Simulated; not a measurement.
# BiNaCl6, a composed functional: a self-consistent calculation at fixed positions

Program: an electronic-structure code (development build), plane waves with its own PAW datasets. The cell is a known structure type with other elements put in, at an estimated volume. It was generated, and needn't be a real material.

## Input

Lengths are in Å, energies in eV and positions fractional. Keys for the starting density, mixing and convergence are left out.

```yaml
crystal:
  lattice:
    - [6.669262, 0.0, 0.0]
    - [-3.334631, 5.775754, 0.0]
    - [0.0, -3.850499, 6.163493]
  atoms:
    - { symbol: Bi, position: [0.0, 0.0, 0.0] }
    - { symbol: Na, position: [0.5, 0.0, 0.5] }
    - { symbol: Cl, position: [0.399, 0.214, 0.24] }
    - { symbol: Cl, position: [0.026, 0.425, 0.24] }
    - { symbol: Cl, position: [0.815, 0.841, 0.24] }
    - { symbol: Cl, position: [0.601, 0.786, 0.76] }
    - { symbol: Cl, position: [0.974, 0.575, 0.76] }
    - { symbol: Cl, position: [0.185, 0.159, 0.76] }
kpoints:
  mp_grid: { grid: [3, 4, 3], shift: [0.0, 0.5, 0.0] }
magnetization:
  spin_polarized: false
scf:
  occupations: { method: fermi_dirac }
  lower_state_search: "off"
hamiltonian:
  pseudopotentials: { kind: paw }
  xc: { exchange: r2scan, correlation: pbesol }
basis:
  ecutwfc: 500
```

## Result

- Free energy: -20443.6115 eV per cell, -2555.4514 eV per atom (its zero depends on the PAW datasets)
- Energy extrapolated to zero smearing: -20443.6112 eV per cell
- Valence electrons: 66
- k-points at the start of the run: 18
- Spin: not polarised

Electrons near each atom are the smooth valence density's integral over a sphere (radii in Å: Bi 1.40, Na 1.40, Cl 1.28). The spheres may overlap, only waves up to 11 Å⁻¹ are summed, and the values aren't ionic charges.

| Atom | Electrons |
|---|---|
| Bi 1 | 12.75 |
| Na 2 | 8.08 |
| Cl 3 | 6.22 |
| Cl 4 | 6.22 |
| Cl 5 | 6.22 |
| Cl 6 | 6.22 |
| Cl 7 | 6.22 |
| Cl 8 | 6.22 |

Long-wave Fourier components of the smooth valence density, as its integral over the cell times exp(-iG·r), in electrons:

| h k l | d, Å | Re | Im |
|---|---|---|---|
| 0 0 1 | 6.163 | 6.60 | 0.00 |
| 0 1 -1 | 5.513 | 10.5 | 0.00 |
| 1 0 0 | 5.513 | 10.5 | 0.00 |
| 1 -1 0 | 5.513 | 10.5 | 0.00 |
| 0 1 0 | 4.898 | 17.3 | 0.00 |
| 1 0 -1 | 4.898 | 17.3 | 0.00 |
| 1 -1 1 | 4.898 | 17.3 | 0.00 |
| 1 0 1 | 3.609 | 17.7 | 0.00 |
| 0 1 -2 | 3.609 | 17.7 | 0.00 |
| 1 -1 -1 | 3.609 | 17.7 | 0.00 |
| 1 1 -1 | 3.335 | 4.86 | 0.00 |
| 1 -2 1 | 3.335 | 4.86 | 0.00 |
| 2 -1 0 | 3.335 | 4.86 | 0.00 |
| 0 1 1 | 3.114 | -3.29 | 0.00 |

This state isn't known to be the ground state.
